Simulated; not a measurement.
# Ge4Ce2Mn2, PBE: a self-consistent calculation at fixed positions

Program: an electronic-structure code (development build), plane waves with its own PAW datasets. The cell is a known structure type with other elements put in, then strained and with its atoms displaced. It was generated, and needn't be a real material.

## Input

Lengths are in Å, energies in eV and positions fractional. Keys for the starting density, mixing and convergence are left out.

```yaml
crystal:
  lattice:
    - [4.134322, -0.080847, 0.021868]
    - [2.239448, -8.959674, -0.075518]
    - [-0.02146, -0.03981, -4.166798]
  atoms:
    - { symbol: Ge, position: [0.465493, 0.068899, 0.735042] }
    - { symbol: Ge, position: [0.557422, 0.925039, 0.267216] }
    - { symbol: Ce, position: [0.131868, 0.787884, 0.731618] }
    - { symbol: Ce, position: [0.89474, 0.200277, 0.259118] }
    - { symbol: Ge, position: [0.327637, 0.359956, 0.739978] }
    - { symbol: Ge, position: [0.677655, 0.654117, 0.271293] }
    - { symbol: Mn, position: [0.766125, 0.499229, 0.731462] }
    - { symbol: Mn, position: [0.248762, 0.505493, 0.277235] }
kpoints:
  mp_grid: { grid: [5, 2, 4], shift: [0.5, 0.0, 0.5] }
magnetization:
  spin_polarized: false
scf:
  occupations: { method: fermi_dirac }
  lower_state_search: "off"
hamiltonian:
  pseudopotentials: { kind: paw }
  xc: pbe
basis:
  ecutwfc: 420
```

## Result

- Free energy: -38131.5960 eV per cell, -4766.4495 eV per atom (its zero depends on the PAW datasets)
- Energy extrapolated to zero smearing: -38131.3073 eV per cell
- Valence electrons: 110
- k-points at the start of the run: 20
- Spin: not polarised

Electrons near each atom are the smooth valence density's integral over a sphere (radii in Å: Ge 1.40, Ce 1.40, Mn 1.40). The spheres may overlap, only waves up to 11 Å⁻¹ are summed, and the values aren't ionic charges.

| Atom | Electrons |
|---|---|
| Ge 1 | 13.21 |
| Ge 2 | 13.26 |
| Ce 3 | 9.38 |
| Ce 4 | 9.35 |
| Ge 5 | 13.34 |
| Ge 6 | 13.37 |
| Mn 7 | 14.67 |
| Mn 8 | 14.67 |

Long-wave Fourier components of the smooth valence density, as its integral over the cell times exp(-iG·r), in electrons:

| h k l | d, Å | Re | Im |
|---|---|---|---|
| 0 1 0 | 8.913 | -15.0 | 1.81 |
| 0 2 0 | 4.457 | 20.4 | -0.60 |
| 0 0 1 | 4.166 | -9.32 | 0.17 |
| 1 1 0 | 4.060 | -20.9 | 1.28 |
| 1 0 0 | 3.991 | -20.1 | 0.80 |
| 0 1 1 | 3.803 | 17.4 | -2.40 |
| 0 1 -1 | 3.746 | -12.7 | -0.04 |
| 1 2 0 | 3.456 | 0.64 | -1.56 |
| 1 -1 0 | 3.332 | -1.34 | 2.57 |
| 0 2 1 | 3.074 | -12.0 | 2.49 |
| 0 2 -1 | 3.014 | 5.88 | -1.50 |
| 0 3 0 | 2.971 | -5.13 | -1.98 |
| 1 1 -1 | 2.917 | 6.52 | -0.29 |
| 1 0 -1 | 2.904 | -5.78 | 0.25 |

This state isn't known to be the ground state.
